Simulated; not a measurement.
# Lu2O6B2, r2SCAN: a self-consistent calculation at fixed positions

Program: an electronic-structure code (development build), plane waves with its own PAW datasets. The cell is disordered. It was generated, and needn't be a real material.

## Input

Lengths are in Å, energies in eV and positions fractional. Keys for the starting density, mixing and convergence are left out.

```yaml
crystal:
  lattice:
    - [4.616971, -0.151433, 0.248719]
    - [-0.193725, 4.6729, -0.669678]
    - [0.518409, -0.545284, 5.558311]
  atoms:
    - { symbol: Lu, position: [0.013678, 0.090306, 0.317276] }
    - { symbol: Lu, position: [0.76531, 0.445631, 0.892086] }
    - { symbol: O, position: [0.158793, 0.576049, 0.22816] }
    - { symbol: O, position: [0.537442, 0.221144, 0.249704] }
    - { symbol: O, position: [0.344869, 0.788439, 0.461971] }
    - { symbol: O, position: [0.669695, 0.963799, 0.989533] }
    - { symbol: O, position: [0.759704, 0.608867, 0.370776] }
    - { symbol: O, position: [0.3099, 0.118824, 0.684292] }
    - { symbol: B, position: [0.350756, 0.488846, 0.620512] }
    - { symbol: B, position: [0.643289, 0.901358, 0.653928] }
kpoints:
  mp_grid: { grid: [4, 4, 4], shift: [0.0, 0.0, 0.5] }
magnetization:
  spin_polarized: false
scf:
  occupations: { method: fermi_dirac, width: 0.0158 }
  lower_state_search: "off"
hamiltonian:
  pseudopotentials: { kind: paw }
  xc: r2scan
basis:
  ecutwfc: 500
```

## Result

- Free energy: -33199.0037 eV per cell, -3319.9004 eV per atom (its zero depends on the PAW datasets)
- Energy extrapolated to zero smearing: -33199.0019 eV per cell
- Valence electrons: 92
- k-points at the start of the run: 32
- Spin: not polarised

Electrons near each atom are the smooth valence density's integral over a sphere (radii in Å: Lu 1.40, O 0.95, B 1.15). The spheres may overlap, only waves up to 11 Å⁻¹ are summed, and the values aren't ionic charges.

| Atom | Electrons |
|---|---|
| Lu 1 | 22.74 |
| Lu 2 | 22.69 |
| O 3 | 5.50 |
| O 4 | 5.55 |
| O 5 | 5.55 |
| O 6 | 5.58 |
| O 7 | 5.49 |
| O 8 | 5.54 |
| B 9 | 2.41 |
| B 10 | 2.60 |

Long-wave Fourier components of the smooth valence density, as the integral over the cell of the density times exp(-iG·r), in electrons:

| h k l | d, Å | Re | Im |
|---|---|---|---|
| 0 0 1 | 5.396 | 0.03 | -13.5 |
| 0 1 0 | 4.581 | 0.06 | -13.8 |
| 1 0 0 | 4.570 | 10.7 | 16.2 |
| 0 1 -1 | 3.976 | -14.1 | 11.6 |
| 1 0 1 | 3.742 | -14.2 | 4.81 |
| 1 -1 0 | 3.314 | 2.12 | -9.28 |
| 1 0 -1 | 3.278 | 5.40 | 36.1 |
| 1 -1 1 | 3.231 | 1.90 | -22.2 |
| 1 1 0 | 3.162 | 10.4 | -22.3 |
| 0 1 1 | 3.151 | -17.0 | -19.8 |
| 1 1 -1 | 2.812 | -10.9 | 12.0 |
| 0 0 2 | 2.698 | -11.1 | 28.2 |
| 1 1 1 | 2.651 | 2.50 | -11.0 |
| 0 1 -2 | 2.603 | -12.6 | 19.9 |

This state isn't known to be the ground state.
